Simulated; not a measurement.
# Cs, r2SCAN: a self-consistent calculation at fixed positions

Program: an electronic-structure code (development build), plane waves with its own PAW datasets. The system is an isolated atom, molecule or cluster in a periodic box.

## Input

Lengths are in Å, energies in eV and positions fractional. Keys for the starting density, mixing and convergence are left out.

```yaml
crystal:
  lattice:
    - [9.580053, 0.0, 0.0]
    - [0.0, 10.22582, 0.0]
    - [0.0, 0.0, 8.301992]
  atoms:
    - { symbol: Cs, position: [0.374503, 0.641003, 0.70151] }
kpoints:
  mp_grid: { grid: [1, 1, 1], shift: [0.0, 0.0, 0.0] }
magnetization:
  spin_polarized: false
scf:
  occupations: { method: fermi_dirac }
  lower_state_search: "off"
hamiltonian:
  pseudopotentials: { kind: paw }
  xc: r2scan
basis:
  ecutwfc: 500
```

## Result

- Free energy: -5685.4796 eV per cell, -5685.4796 eV per atom (its zero depends on the PAW datasets)
- Energy extrapolated to zero smearing: -5685.4103 eV per cell
- Valence electrons: 9
- k-points at the start of the run: 1
- Spin: not polarised

Electrons near each atom are the smooth valence density's integral over a sphere (radii in Å: Cs 1.40). The spheres may overlap, only waves up to 11 Å⁻¹ are summed, and the values aren't ionic charges.

| Atom | Electrons |
|---|---|
| Cs 1 | 6.65 |

Long-wave Fourier components of the smooth valence density, as its integral over the cell times exp(-iG·r), in electrons:

| h k l | d, Å | Re | Im |
|---|---|---|---|
| 0 1 0 | 10.226 | -4.94 | 6.04 |
| 1 0 0 | 9.580 | -5.38 | -5.42 |
| 0 0 1 | 8.302 | -2.16 | 6.87 |
| 1 1 0 | 6.991 | 6.83 | -0.67 |
| 1 -1 0 | 6.991 | -0.71 | 6.83 |
| 0 1 1 | 6.445 | -3.60 | -5.48 |
| 0 1 -1 | 6.445 | 6.09 | 2.43 |
| 1 0 1 | 6.274 | 5.75 | -2.97 |
| 1 0 -1 | 6.274 | -3.01 | 5.73 |
| 1 1 1 | 5.348 | -1.22 | 5.81 |
| 1 1 -1 | 5.348 | -2.32 | -5.46 |
| 1 -1 1 | 5.348 | -5.44 | -2.35 |
| 1 -1 -1 | 5.348 | 5.81 | -1.18 |
| 0 2 0 | 5.113 | -1.16 | -5.71 |

This state isn't known to be the ground state.
